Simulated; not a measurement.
# CsP3Zn4, PBE with spin-orbit coupling: a self-consistent calculation at fixed positions

Program: an electronic-structure code (development build), plane waves with its own PAW datasets. The cell is strained, with displaced atoms. It was generated, and needn't be a real material.

## Input

Lengths are in Å, energies in eV and positions fractional. Keys for the starting density, mixing and convergence are left out.

```yaml
crystal:
  lattice:
    - [4.186274, 0.130259, 0.117349]
    - [0.130259, 4.158128, -0.041803]
    - [0.296801, -0.105729, 10.849057]
  atoms:
    - { symbol: Cs, position: [0.087657, 0.039504, 0.518318] }
    - { symbol: P, position: [0.582767, 0.542082, 0.258934] }
    - { symbol: P, position: [0.443758, 0.519461, 0.717445] }
    - { symbol: P, position: [0.004949, 0.996042, 0.997438] }
    - { symbol: Zn, position: [0.075895, 0.507802, 0.1434] }
    - { symbol: Zn, position: [0.58971, 0.910179, 0.157745] }
    - { symbol: Zn, position: [0.981985, 0.503834, 0.83224] }
    - { symbol: Zn, position: [0.455357, 0.037853, 0.82808] }
kpoints:
  mp_grid: { grid: [4, 4, 2], shift: [0.5, 0.5, 0.5] }
magnetization:
  noncollinear: true
  spin_orbit: true
scf:
  occupations: { method: fermi_dirac }
hamiltonian:
  pseudopotentials: { kind: paw_fr }
  xc: pbe
basis:
  ecutwfc: 420
```

## Result

- Free energy: -21218.9082 eV per cell, -2652.3635 eV per atom (its zero depends on the PAW datasets)
- Energy extrapolated to zero smearing: -21218.9071 eV per cell
- Valence electrons: 72
- k-points at the start of the run: 16
- Spin: spinor wavefunctions, with every site's spin moment under 0.01 μB

Electrons near each atom are the smooth valence density's integral over a sphere (radii in Å: Cs 1.40, P 1.39, Zn 1.40). The spheres may overlap, only waves up to 11 Å⁻¹ are summed, and the values aren't ionic charges.

| Atom | Electrons |
|---|---|
| Cs 1 | 6.69 |
| P 2 | 4.93 |
| P 3 | 4.61 |
| P 4 | 4.45 |
| Zn 5 | 11.28 |
| Zn 6 | 11.73 |
| Zn 7 | 11.26 |
| Zn 8 | 11.27 |

Long-wave Fourier components of the smooth valence density, as its integral over the cell times exp(-iG·r), in electrons:

| h k l | d, Å | Re | Im |
|---|---|---|---|
| 0 0 1 | 10.835 | 20.1 | 2.41 |
| 0 0 2 | 5.417 | -15.3 | -4.44 |
| 1 0 0 | 4.175 | 2.30 | -3.06 |
| 0 1 0 | 4.151 | -0.11 | 3.70 |
| 1 0 1 | 3.972 | 5.87 | 2.43 |
| 0 1 -1 | 3.906 | -9.62 | 2.04 |
| 0 1 1 | 3.848 | 4.29 | 4.31 |
| 1 0 -1 | 3.824 | -3.94 | 1.10 |
| 0 0 3 | 3.611 | -35.0 | -4.57 |
| 1 0 2 | 3.401 | 11.5 | -2.83 |
| 0 1 -2 | 3.331 | 2.45 | -3.90 |
| 0 1 2 | 3.260 | 14.3 | -1.27 |
| 1 0 -2 | 3.220 | 9.15 | -1.92 |
| 1 1 0 | 3.042 | -25.4 | -0.02 |

This state isn't known to be the ground state.
